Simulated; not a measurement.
# Mn2Cr4O8, PBE: a self-consistent calculation at fixed positions

Program: an electronic-structure code (development build), plane waves with its own PAW datasets. The cell is strained, with displaced atoms. It was generated, and needn't be a real material.

## Input

Lengths are in Å, energies in eV and positions fractional. Keys for the starting density, mixing and convergence are left out.

```yaml
crystal:
  lattice:
    - [-0.03273, 4.197777, 4.165842]
    - [4.207581, 0.013576, 4.119536]
    - [4.240643, 4.184532, -0.019485]
  atoms:
    - { symbol: Mn, position: [0.029629, 0.007329, 0.005199] }
    - { symbol: Mn, position: [0.246485, 0.248819, 0.235186] }
    - { symbol: Cr, position: [0.614129, 0.650042, 0.627944] }
    - { symbol: Cr, position: [0.147779, 0.570607, 0.657608] }
    - { symbol: Cr, position: [0.629035, 0.624729, 0.095718] }
    - { symbol: Cr, position: [0.663408, 0.117727, 0.608577] }
    - { symbol: O, position: [0.386553, 0.354605, 0.413072] }
    - { symbol: O, position: [0.412618, 0.832627, 0.867824] }
    - { symbol: O, position: [0.395059, 0.377437, 0.829487] }
    - { symbol: O, position: [0.839539, 0.415992, 0.896697] }
    - { symbol: O, position: [0.83024, 0.378852, 0.41224] }
    - { symbol: O, position: [0.866893, 0.875029, 0.84495] }
    - { symbol: O, position: [0.387127, 0.851312, 0.386733] }
    - { symbol: O, position: [0.89702, 0.880979, 0.393136] }
kpoints:
  mp_grid: { grid: [4, 4, 4], shift: [0.0, 0.5, 0.0] }
magnetization:
  spin_polarized: false
scf:
  occupations: { method: fermi_dirac }
  lower_state_search: "off"
hamiltonian:
  pseudopotentials: { kind: paw }
  xc: pbe
basis:
  ecutwfc: 420
```

## Result

- Free energy: -25844.3043 eV per cell, -1846.0217 eV per atom (its zero depends on the PAW datasets)
- Energy extrapolated to zero smearing: -25843.9189 eV per cell
- Valence electrons: 134
- k-points at the start of the run: 32
- Spin: not polarised

Electrons near each atom are the smooth valence density's integral over a sphere (radii in Å: Mn 1.40, Cr 1.40, O 0.95). The spheres may overlap, only waves up to 11 Å⁻¹ are summed, and the values aren't ionic charges.

| Atom | Electrons |
|---|---|
| Mn 1 | 14.85 |
| Mn 2 | 14.70 |
| Cr 3 | 14.19 |
| Cr 4 | 14.25 |
| Cr 5 | 14.44 |
| Cr 6 | 14.64 |
| O 7 | 5.68 |
| O 8 | 5.82 |
| O 9 | 5.78 |
| O 10 | 5.81 |
| O 11 | 5.73 |
| O 12 | 5.69 |
| O 13 | 5.67 |
| O 14 | 5.70 |

Long-wave Fourier components of the smooth valence density, as the integral over the cell of the density times exp(-iG·r), in electrons:

| h k l | d, Å | Re | Im |
|---|---|---|---|
| 1 0 0 | 4.876 | -6.72 | 5.06 |
| 0 0 1 | 4.855 | -4.03 | 9.69 |
| 1 1 1 | 4.826 | -8.13 | -12.0 |
| 0 1 0 | 4.804 | -6.23 | 3.55 |
| 0 1 1 | 4.240 | -5.77 | -2.14 |
| 1 0 1 | 4.184 | 0.33 | -4.83 |
| 1 1 0 | 4.152 | 1.14 | -3.47 |
| 1 0 -1 | 2.990 | 20.9 | -0.64 |
| 1 1 2 | 2.978 | 21.5 | -6.88 |
| 1 -1 0 | 2.978 | 23.0 | 5.66 |
| 2 1 1 | 2.957 | 18.9 | -5.67 |
| 1 2 1 | 2.944 | 19.5 | 6.61 |
| 0 1 -1 | 2.938 | 19.0 | 7.93 |
| 1 -1 -1 | 2.561 | 27.4 | 11.9 |

This state isn't known to be the ground state. Spin polarisation was switched off, and a magnetic state may lie much lower.
